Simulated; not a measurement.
# BSi2Os5O, PBE: a self-consistent calculation at fixed positions

Program: an electronic-structure code (development build), plane waves with its own PAW datasets. The cell is a crystal's, with a point defect. It was generated, and needn't be a real material.

## Input

Lengths are in Å, energies in eV and positions fractional. Keys for the starting density, mixing and convergence are left out.

```yaml
crystal:
  lattice:
    - [6.437688, -0.005893, -0.014186]
    - [-3.223947, 5.567914, 0.032781]
    - [-0.006727, 0.014066, 3.078396]
  atoms:
    - { symbol: B, position: [0.02686, 0.039459, 0.519604] }
    - { symbol: Si, position: [0.323291, 0.688189, 0.981154] }
    - { symbol: Si, position: [0.659964, 0.327809, 0.046656] }
    - { symbol: Os, position: [0.592106, 0.994964, 0.523403] }
    - { symbol: Os, position: [0.392861, 0.406025, 0.482053] }
    - { symbol: Os, position: [0.999795, 0.591446, 0.541553] }
    - { symbol: Os, position: [0.263955, 0.02405, 0.996827] }
    - { symbol: O, position: [0.752146, 0.726912, 0.093462] }
    - { symbol: Os, position: [0.005274, 0.251247, 0.994661] }
kpoints:
  mp_grid: { grid: [3, 3, 6], shift: [0.0, 0.0, 0.5] }
magnetization:
  spin_polarized: false
scf:
  occupations: { method: fermi_dirac }
  lower_state_search: "off"
hamiltonian:
  pseudopotentials: { kind: paw }
  xc: pbe
basis:
  ecutwfc: 420
```

## Result

- Free energy: -58910.4041 eV per cell, -6545.6005 eV per atom (its zero depends on the PAW datasets)
- Energy extrapolated to zero smearing: -58910.2691 eV per cell
- Valence electrons: 97
- k-points at the start of the run: 27
- Spin: not polarised

Electrons near each atom are the smooth valence density's integral over a sphere (radii in Å: B 1.15, Si 1.40, Os 1.40, O 0.95). The spheres may overlap, only waves up to 11 Å⁻¹ are summed, and the values aren't ionic charges.

| Atom | Electrons |
|---|---|
| B 1 | 3.19 |
| Si 2 | 4.54 |
| Si 3 | 4.38 |
| Os 4 | 15.14 |
| Os 5 | 15.10 |
| Os 6 | 15.10 |
| Os 7 | 15.42 |
| O 8 | 5.40 |
| Os 9 | 15.41 |

Long-wave Fourier components of the smooth valence density, as its integral over the cell times exp(-iG·r), in electrons:

| h k l | d, Å | Re | Im |
|---|---|---|---|
| 1 -1 0 | 5.577 | -3.13 | 0.52 |
| 1 0 0 | 5.568 | 3.60 | -9.86 |
| 0 1 0 | 5.565 | 3.35 | -10.2 |
| 2 -1 0 | 3.219 | -15.8 | -6.14 |
| 1 -2 0 | 3.217 | -17.2 | 6.59 |
| 1 1 0 | 3.212 | -16.9 | -0.69 |
| 0 0 1 | 3.078 | -4.28 | 0.84 |
| 2 -2 0 | 2.788 | 2.66 | -0.67 |
| 2 0 0 | 2.784 | 9.74 | 1.00 |
| 0 2 0 | 2.782 | 10.4 | -3.42 |
| 1 -1 -1 | 2.705 | 7.50 | 4.01 |
| 0 1 1 | 2.704 | 11.6 | -4.67 |
| 1 0 1 | 2.695 | 12.3 | -1.83 |
| 1 0 -1 | 2.693 | 9.26 | -6.43 |

This state isn't known to be the ground state.
